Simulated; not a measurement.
# Gd2Rh2, PBE +U: a self-consistent calculation at fixed positions

Program: an electronic-structure code (development build), plane waves with its own PAW datasets. The cell is strained, with displaced atoms. It was generated, and needn't be a real material.

## Input

Lengths are in Å, energies in eV and positions fractional. Keys for the starting density, mixing and convergence are left out.

```yaml
crystal:
  lattice:
    - [3.560829, -0.011061, -3.311591]
    - [-0.023715, 3.599873, -0.012654]
    - [3.567798, -0.036369, 3.318559]
  atoms:
    - { symbol: Gd, position: [0.988032, 0.007508, 0.004522] }
    - { symbol: Gd, position: [0.504885, 0.995784, 0.502199] }
    - { symbol: Rh, position: [0.021572, 0.495004, 0.502245] }
    - { symbol: Rh, position: [0.492452, 0.509535, 0.99639] }
kpoints:
  mp_grid: { grid: [4, 5, 4], shift: [0.0, 0.5, 0.5] }
magnetization:
  spin_polarized: true
scf:
  occupations: { method: fermi_dirac, width: 0.0475 }
hamiltonian:
  pseudopotentials: { kind: paw }
  xc: pbe
  hubbard:
    projectors: all-electron-ortho-atomic
    sites:
      - { species: Gd, l: f, u_eff: 4.84 }
      - { species: Rh, l: d, u_eff: 3.03 }
basis:
  ecutwfc: 420
```

## Result

- Free energy: -31468.9338 eV per cell, -7867.2334 eV per atom (its zero depends on the PAW datasets)
- Energy extrapolated to zero smearing: -31468.9254 eV per cell
- Valence electrons: 70
- k-points at the start of the run: 40
- Spin: collinear
- Total spin moment of the cell: about 14.1 μB

Electrons near each atom are the smooth valence density's integral over a sphere (radii in Å: Gd 1.40, Rh 1.40). The spheres may overlap, only waves up to 11 Å⁻¹ are summed, and the values aren't ionic charges. The spin moments are the program's own, from other spheres that don't overlap.

| Atom | Electrons | Spin moment, μB |
|---|---|---|
| Gd 1 | 15.73 | 7.08 |
| Gd 2 | 15.74 | 7.08 |
| Rh 3 | 16.27 | -0.23 |
| Rh 4 | 16.27 | -0.23 |

Long-wave Fourier components of the smooth valence density, as its integral over the cell times exp(-iG·r), in electrons:

| h k l | d, Å | Re | Im |
|---|---|---|---|
| 0 0 1 | 4.859 | -0.01 | 0.32 |
| 1 0 0 | 4.850 | -0.15 | -1.11 |
| 0 1 0 | 3.600 | -0.85 | 0.11 |
| 1 0 1 | 3.564 | -0.74 | 1.01 |
| 1 0 -1 | 3.315 | -0.83 | 2.11 |
| 0 1 -1 | 2.913 | 0.03 | 0.75 |
| 1 -1 0 | 2.896 | 0.03 | 4.65 |
| 1 1 0 | 2.885 | 0.05 | 1.25 |
| 0 1 1 | 2.873 | -0.02 | -0.30 |
| 1 -1 1 | 2.550 | 35.8 | -0.26 |
| 1 1 1 | 2.516 | 35.5 | -1.14 |
| 1 1 -1 | 2.447 | 34.5 | -0.54 |
| 0 0 2 | 2.430 | 34.2 | -0.56 |
| 1 -1 -1 | 2.430 | 34.0 | 0.31 |

This state isn't known to be the ground state.
